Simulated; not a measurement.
# Pt6Tl2, PBE: a self-consistent calculation at fixed positions

Program: an electronic-structure code (development build), plane waves with its own PAW datasets. The cell is a known structure type with other elements put in, at an estimated volume. It was generated, and needn't be a real material.

## Input

Lengths are in Å, energies in eV and positions fractional. Keys for the starting density, mixing and convergence are left out.

```yaml
crystal:
  lattice:
    - [0.0, 0.0, 6.476072]
    - [5.323236, -3.741822, 3.238036]
    - [5.323236, 3.741822, -3.238036]
  atoms:
    - { symbol: Pt, position: [0.0, 0.5, 0.5] }
    - { symbol: Pt, position: [0.5, 0.0, 0.5] }
    - { symbol: Pt, position: [0.0, 0.0, 0.5] }
    - { symbol: Pt, position: [0.5, 0.5, 0.0] }
    - { symbol: Pt, position: [0.0, 0.5, 0.0] }
    - { symbol: Tl, position: [0.5, 0.0, 0.0] }
    - { symbol: Tl, position: [0.0, 0.0, 0.0] }
    - { symbol: Pt, position: [0.5, 0.5, 0.5] }
kpoints:
  mp_grid: { grid: [4, 3, 3], shift: [0.5, 0.5, 0.5] }
magnetization:
  spin_polarized: false
scf:
  occupations: { method: fermi_dirac, width: 0.0422 }
  lower_state_search: "off"
hamiltonian:
  pseudopotentials: { kind: paw }
  xc: pbe
basis:
  ecutwfc: 420
```

## Result

- Free energy: -98012.3752 eV per cell, -12251.5469 eV per atom (its zero depends on the PAW datasets)
- Energy extrapolated to zero smearing: -98012.3181 eV per cell
- Valence electrons: 134
- k-points at the start of the run: 12
- Spin: not polarised

Electrons near each atom are the smooth valence density's integral over a sphere (radii in Å: Pt 1.40, Tl 1.40). The spheres may overlap, only waves up to 11 Å⁻¹ are summed, and the values aren't ionic charges.

| Atom | Electrons |
|---|---|
| Pt 1 | 16.38 |
| Pt 2 | 16.43 |
| Pt 3 | 16.43 |
| Pt 4 | 16.43 |
| Pt 5 | 16.43 |
| Tl 6 | 11.09 |
| Tl 7 | 11.09 |
| Pt 8 | 16.38 |

Long-wave Fourier components of the smooth valence density, as its integral over the cell times exp(-iG·r), in electrons:

| h k l | d, Å | Re | Im |
|---|---|---|---|
| 0 0 1 | 6.122 | -9.95 | 0.00 |
| 0 1 0 | 6.122 | -9.95 | 0.00 |
| 0 1 1 | 5.323 | -9.85 | 0.00 |
| 0 1 -1 | 3.742 | -8.98 | 0.00 |
| 2 1 -1 | 3.238 | -8.24 | 0.00 |
| 0 1 2 | 3.207 | -8.34 | 0.00 |
| 0 2 1 | 3.207 | -8.34 | 0.00 |
| 0 0 2 | 3.061 | 80.0 | 0.00 |
| 0 2 0 | 3.061 | 80.0 | 0.00 |
| 2 0 -1 | 2.862 | -7.58 | 0.00 |
| 2 1 -2 | 2.862 | -7.60 | 0.00 |
| 2 2 -1 | 2.862 | -7.60 | 0.00 |
| 2 1 0 | 2.862 | -7.58 | 0.00 |
| 2 0 -2 | 2.766 | 72.5 | 0.00 |

This state isn't known to be the ground state.
